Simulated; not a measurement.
# Eu3, PBE +U: a self-consistent calculation at fixed positions

Program: an electronic-structure code (development build), plane waves with its own PAW datasets. The cell is a known structure type with other elements put in, at an estimated volume. It was generated, and needn't be a real material.

## Input

Lengths are in Å, energies in eV and positions fractional. Keys for the starting density, mixing and convergence are left out.

```yaml
crystal:
  lattice:
    - [2.1947763, 3.80145665, 0.0]
    - [-2.1947763, 3.80145665, 0.0]
    - [0.0, -2.53430477, 10.74145007]
  atoms:
    - { symbol: Eu, position: [0.0, 0.0, 0.0], spin: 7.0 }
    - { symbol: Eu, position: [0.222, 0.222, 0.666], spin: -7.0 }
    - { symbol: Eu, position: [0.778, 0.778, 0.334], spin: 7.0 }
kpoints:
  mp_grid: { grid: [5, 5, 2], shift: [0.0, 0.0, 0.5] }
magnetization:
  spin_polarized: true
scf:
  occupations: { method: fermi_dirac }
hamiltonian:
  pseudopotentials: { kind: paw }
  xc: pbe
  hubbard:
    projectors: all-electron-ortho-atomic
    sites: [{ species: Eu, l: f, u_eff: 7.29 }]
basis:
  ecutwfc: 420
```

## Result

- Free energy: -26298.5656 eV per cell, -8766.1885 eV per atom (its zero depends on the PAW datasets)
- Energy extrapolated to zero smearing: -26298.5017 eV per cell
- Valence electrons: 51
- k-points at the start of the run: 15
- Spin: collinear
- Total spin moment of the cell: about 7.3 μB

Electrons near each atom are the smooth valence density's integral over a sphere (radii in Å: Eu 1.40). The spheres may overlap, only waves up to 11 Å⁻¹ are summed, and the values aren't ionic charges. The spin moments are the program's own, from other spheres that don't overlap.

| Atom | Electrons | Spin moment, μB |
|---|---|---|
| Eu 1 | 14.75 | 7.20 |
| Eu 2 | 14.75 | -7.21 |
| Eu 3 | 14.75 | 7.19 |

Long-wave Fourier components of the smooth valence density, as its integral over the cell times exp(-iG·r), in electrons:

| h k l | d, Å | Re | Im |
|---|---|---|---|
| 0 0 1 | 10.742 | -0.12 | 0.00 |
| 0 0 2 | 5.371 | 0.20 | 0.00 |
| 0 1 0 | 3.775 | 15.5 | 0.01 |
| 1 1 -1 | 3.775 | 15.5 | -0.01 |
| 1 0 0 | 3.775 | 15.5 | 0.01 |
| 0 1 -1 | 3.700 | -9.93 | 0.02 |
| 1 1 0 | 3.700 | -9.93 | -0.02 |
| 1 0 -1 | 3.700 | -9.93 | 0.02 |
| 0 0 3 | 3.580 | 33.3 | 0.00 |
| 0 1 1 | 3.438 | 27.3 | 0.00 |
| 1 1 -2 | 3.438 | 27.3 | 0.00 |
| 1 0 1 | 3.438 | 27.3 | 0.00 |
| 0 1 -2 | 3.274 | 26.6 | 0.00 |
| 1 1 1 | 3.274 | 26.6 | 0.00 |

This state isn't known to be the ground state.
